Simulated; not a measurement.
# Cd2Sb2Ca, a composed functional: a self-consistent calculation at fixed positions

Program: an electronic-structure code (development build), plane waves with its own PAW datasets. The cell matches entry 7221360 of the Crystallography Open Database, at 1.038 times its volume per atom.

## Input

Lengths are in Å, energies in eV and positions fractional. Keys for the starting density, mixing and convergence are left out.

```yaml
crystal:
  lattice:
    - [2.353497, 4.076375, 0.0]
    - [-2.353497, 4.076375, 0.0]
    - [0.0, 0.0, 7.69177]
  atoms:
    - { symbol: Cd, position: [0.3333, 0.3334, 0.6297] }
    - { symbol: Cd, position: [0.6667, 0.6666, 0.3703] }
    - { symbol: Sb, position: [0.3333, 0.3334, 0.2387] }
    - { symbol: Sb, position: [0.6667, 0.6666, 0.7613] }
    - { symbol: Ca, position: [0.0, 0.0, 0.0] }
kpoints:
  mp_grid: { grid: [3, 3, 1], shift: [0, 0, 0] }
magnetization:
  spin_polarized: false
scf:
  occupations: { method: fermi_dirac }
hamiltonian:
  pseudopotentials: { kind: paw }
  xc:
    exchange: pbe
    correlation: pbe
    exx: { coeff: 0.404, omega: 0.318 }
basis:
  ecutwfc: 420
```

## Result

The hybrid ran on the mesh above. Its free energy and density were then corrected to a 5×5×3 mesh, by adding the change that a PBE run showed between the two meshes.

- Free energy: -31324.5761 eV per cell, -6264.9152 eV per atom (its zero depends on the PAW datasets)
- Valence electrons: 80
- k-points at the start of the run: 4
- Spin: not polarised

Electrons near each atom are the smooth valence density's integral over a sphere (radii in Å: Cd 1.40, Sb 1.40, Ca 1.40). The spheres may overlap, only waves up to 11 Å⁻¹ are summed, and the values aren't ionic charges.

| Atom | Electrons |
|---|---|
| Cd 1 | 18.66 |
| Cd 2 | 18.66 |
| Sb 3 | 13.23 |
| Sb 4 | 13.23 |
| Ca 5 | 8.30 |

Long-wave Fourier components of the smooth valence density, as its integral over the cell times exp(-iG·r), in electrons:

| h k l | d, Å | Re | Im |
|---|---|---|---|
| 0 0 1 | 7.692 | -14.8 | 0.00 |
| 0 1 0 | 4.076 | -20.1 | 0.00 |
| 1 0 0 | 4.076 | -20.1 | 0.00 |
| 1 1 0 | 4.076 | -20.1 | 0.00 |
| 0 0 2 | 3.846 | -16.4 | 0.00 |
| 0 1 1 | 3.602 | 17.0 | 0.00 |
| 0 1 -1 | 3.602 | 14.7 | 0.00 |
| 1 0 1 | 3.602 | 17.0 | 0.00 |
| 1 0 -1 | 3.602 | 14.7 | 0.00 |
| 1 1 1 | 3.602 | 14.7 | 0.00 |
| 1 1 -1 | 3.602 | 17.0 | 0.00 |
| 0 1 2 | 2.797 | -9.93 | 0.00 |
| 0 1 -2 | 2.797 | 38.5 | 0.00 |
| 1 0 2 | 2.797 | -9.96 | 0.00 |

This state isn't known to be the ground state.
